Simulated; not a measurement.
# Si2CaZn2, a composed functional: a self-consistent calculation at fixed positions

Program: an electronic-structure code (development build), plane waves with its own PAW datasets. The cell is a known structure type with other elements put in, at an estimated volume. It was generated, and needn't be a real material.

## Input

Lengths are in Å, energies in eV and positions fractional. Keys for the starting density, mixing and convergence are left out.

```yaml
crystal:
  lattice:
    - [0.0, 4.064775, 0.0]
    - [4.064775, 0.0, 0.0]
    - [2.032387, 2.032387, -5.030662]
  atoms:
    - { symbol: Si, position: [0.384, 0.384, 0.232] }
    - { symbol: Si, position: [0.616, 0.616, 0.768] }
    - { symbol: Ca, position: [0.0, 0.0, 0.0] }
    - { symbol: Zn, position: [0.75, 0.25, 0.5] }
    - { symbol: Zn, position: [0.25, 0.75, 0.5] }
kpoints:
  mp_grid: { grid: [3, 3, 2], shift: [0, 0, 0] }
magnetization:
  spin_polarized: false
scf:
  occupations: { method: fermi_dirac }
hamiltonian:
  pseudopotentials: { kind: paw }
  xc:
    exchange: pbe
    correlation: pbe
    exx: [{ coeff: 0.223, omega: 0.44 }, { coeff: 0.092 }]
basis:
  ecutwfc: 420
```

## Result

The hybrid ran on the mesh above. Its free energy and density were then corrected to a 5×5×4 mesh, by adding the change that a PBE run showed between the two meshes.

- Free energy: -9729.1852 eV per cell, -1945.8370 eV per atom (its zero depends on the PAW datasets)
- Valence electrons: 42
- k-points at the start of the run: 8
- Spin: not polarised

Electrons near each atom are the smooth valence density's integral over a sphere (radii in Å: Si 1.40, Ca 1.40, Zn 1.40). The spheres may overlap, only waves up to 11 Å⁻¹ are summed, and the values aren't ionic charges.

| Atom | Electrons |
|---|---|
| Si 1 | 3.65 |
| Si 2 | 3.65 |
| Ca 3 | 8.54 |
| Zn 4 | 11.59 |
| Zn 5 | 11.59 |

Long-wave Fourier components of the smooth valence density, as its integral over the cell times exp(-iG·r), in electrons:

| h k l | d, Å | Re | Im |
|---|---|---|---|
| 0 0 1 | 5.031 | -12.4 | 0.00 |
| 0 1 0 | 3.769 | 3.89 | 0.00 |
| 0 1 1 | 3.769 | 3.87 | 0.00 |
| 1 0 0 | 3.769 | 3.89 | 0.00 |
| 1 0 1 | 3.769 | 3.87 | 0.00 |
| 1 -1 0 | 2.874 | -9.31 | 0.00 |
| 1 1 1 | 2.874 | -9.29 | 0.00 |
| 0 1 2 | 2.587 | 5.69 | 0.00 |
| 0 1 -1 | 2.587 | 5.69 | 0.00 |
| 1 0 2 | 2.587 | 5.69 | 0.00 |
| 1 0 -1 | 2.587 | 5.69 | 0.00 |
| 0 0 2 | 2.515 | 18.7 | 0.00 |
| 1 -1 1 | 2.496 | 19.9 | 0.00 |
| 1 -1 -1 | 2.496 | 19.9 | 0.00 |

This state isn't known to be the ground state.
